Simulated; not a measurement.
# Si2LuPt2, r2SCAN: a self-consistent calculation at fixed positions

Program: an electronic-structure code (development build), plane waves with its own PAW datasets. The cell matches entry 1538219 of the Crystallography Open Database, at 1.022 times its volume per atom.

## Input

Lengths are in Å, energies in eV and positions fractional. Keys for the starting density, mixing and convergence are left out.

```yaml
crystal:
  lattice:
    - [0.0, 4.124787, 0.0]
    - [4.124787, 0.0, 0.0]
    - [2.062394, 2.062394, -5.005253]
  atoms:
    - { symbol: Si, position: [0.37, 0.37, 0.26] }
    - { symbol: Si, position: [0.63, 0.63, 0.74] }
    - { symbol: Lu, position: [0.0, 0.0, 0.0] }
    - { symbol: Pt, position: [0.75, 0.25, 0.5] }
    - { symbol: Pt, position: [0.25, 0.75, 0.5] }
kpoints:
  mp_grid: { grid: [5, 5, 4], shift: [0.5, 0.5, 0.5] }
magnetization:
  spin_polarized: false
scf:
  occupations: { method: fermi_dirac }
  lower_state_search: "off"
hamiltonian:
  pseudopotentials: { kind: paw }
  xc: r2scan
basis:
  ecutwfc: 500
```

## Result

- Free energy: -41100.2159 eV per cell, -8220.0432 eV per atom (its zero depends on the PAW datasets)
- Energy extrapolated to zero smearing: -41100.1768 eV per cell
- Valence electrons: 69
- k-points at the start of the run: 30
- Spin: not polarised

Electrons near each atom are the smooth valence density's integral over a sphere (radii in Å: Si 1.40, Lu 1.40, Pt 1.40). The spheres may overlap, only waves up to 11 Å⁻¹ are summed, and the values aren't ionic charges.

| Atom | Electrons |
|---|---|
| Si 1 | 3.94 |
| Si 2 | 3.94 |
| Lu 3 | 22.73 |
| Pt 4 | 17.42 |
| Pt 5 | 17.42 |

Long-wave Fourier components of the smooth valence density, as its integral over the cell times exp(-iG·r), in electrons:

| h k l | d, Å | Re | Im |
|---|---|---|---|
| 0 0 1 | 5.005 | -8.76 | 0.00 |
| 0 1 1 | 3.814 | 16.8 | 0.00 |
| 1 0 1 | 3.814 | 16.8 | 0.00 |
| 0 1 0 | 3.814 | 16.8 | 0.00 |
| 1 0 0 | 3.814 | 16.8 | 0.00 |
| 1 1 1 | 2.917 | -2.50 | 0.00 |
| 1 -1 0 | 2.917 | -2.49 | 0.00 |
| 0 1 2 | 2.594 | 16.6 | 0.00 |
| 1 0 2 | 2.594 | 16.6 | 0.00 |
| 0 1 -1 | 2.594 | 16.6 | 0.00 |
| 1 0 -1 | 2.594 | 16.6 | 0.00 |
| 1 1 0 | 2.520 | 33.2 | 0.00 |
| 1 1 2 | 2.520 | 33.2 | 0.00 |
| 1 -1 1 | 2.520 | 33.2 | 0.00 |

This state isn't known to be the ground state.
